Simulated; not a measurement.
# P8Ba6, PBE: a self-consistent calculation at fixed positions

Program: an electronic-structure code (development build), plane waves with its own PAW datasets. The cell is a slab in vacuum. It was generated, and needn't be a real material.

## Input

Lengths are in Å, energies in eV and positions fractional. Keys for the starting density, mixing and convergence are left out.

```yaml
crystal:
  lattice:
    - [7.833236, 0.0, 0.0]
    - [2.300889, 5.461639, 0.0]
    - [0.0, 0.0, 24.26073668]
  atoms:
    - { symbol: P, position: [0.306562, 0.491737, 0.35396468] }
    - { symbol: P, position: [0.689549, 0.813052, 0.46613165] }
    - { symbol: P, position: [0.19977, 0.317739, 0.53426809] }
    - { symbol: P, position: [0.803191, 0.037447, 0.64540549] }
    - { symbol: P, position: [0.859619, 0.950237, 0.41188938] }
    - { symbol: P, position: [0.164053, 0.798848, 0.40627965] }
    - { symbol: P, position: [0.647297, 0.309484, 0.58763782] }
    - { symbol: P, position: [0.346015, 0.453522, 0.58868251] }
    - { symbol: Ba, position: [0.514116, 0.379331, 0.46887185] }
    - { symbol: Ba, position: [0.502082, 0.882478, 0.35036034] }
    - { symbol: Ba, position: [0.99857, 0.391454, 0.64963966] }
    - { symbol: Ba, position: [0.005765, 0.876438, 0.52494652] }
    - { symbol: Ba, position: [0.008053, 0.385753, 0.40703293] }
    - { symbol: Ba, position: [0.503093, 0.879576, 0.58766805] }
kpoints:
  mp_grid: { grid: [3, 4, 1], shift: [0.5, 0.0, 0.0] }
magnetization:
  spin_polarized: false
scf:
  occupations: { method: cold, width: 0.234 }
  lower_state_search: "off"
hamiltonian:
  pseudopotentials: { kind: paw }
  xc: pbe
efield:
  axis: 3
  dipole_correction: true
  amplitude: 0.288
basis:
  ecutwfc: 420
```

## Result

- Free energy: -41753.0456 eV per cell, -2982.3604 eV per atom (its zero depends on the PAW datasets)
- Energy extrapolated to zero smearing: -41753.0618 eV per cell
- Valence electrons: 100
- k-points at the start of the run: 7
- Spin: not polarised

Electrons near each atom are the smooth valence density's integral over a sphere (radii in Å: P 1.39, Ba 1.40). The spheres may overlap, only waves up to 11 Å⁻¹ are summed, and the values aren't ionic charges.

| Atom | Electrons |
|---|---|
| P 1 | 4.61 |
| P 2 | 4.62 |
| P 3 | 4.75 |
| P 4 | 4.59 |
| P 5 | 4.79 |
| P 6 | 4.85 |
| P 7 | 4.90 |
| P 8 | 4.92 |
| Ba 9 | 7.47 |
| Ba 10 | 7.38 |
| Ba 11 | 7.38 |
| Ba 12 | 7.48 |
| Ba 13 | 7.46 |
| Ba 14 | 7.45 |

Long-wave Fourier components of the smooth valence density, as its integral over the cell times exp(-iG·r), in electrons:

| h k l | d, Å | Re | Im |
|---|---|---|---|
| 0 0 1 | 24.261 | -79.8 | -0.90 |
| 0 0 2 | 12.130 | 34.1 | 1.07 |
| 0 0 3 | 8.087 | 6.65 | -0.51 |
| 1 0 0 | 7.219 | -0.42 | -0.20 |
| 1 0 1 | 6.919 | -4.89 | 4.61 |
| 1 0 -1 | 6.919 | 5.82 | -4.49 |
| 1 0 2 | 6.203 | 4.26 | -1.04 |
| 1 0 -2 | 6.203 | -5.40 | 1.56 |
| 0 0 4 | 6.065 | -22.1 | -0.28 |
| 1 1 0 | 5.503 | -4.66 | 8.11 |
| 0 1 0 | 5.462 | -0.98 | -0.38 |
| 1 0 3 | 5.385 | 2.13 | -8.64 |
| 1 0 -3 | 5.385 | -0.99 | 7.51 |
| 1 1 1 | 5.367 | 1.99 | -8.01 |

This state isn't known to be the ground state.
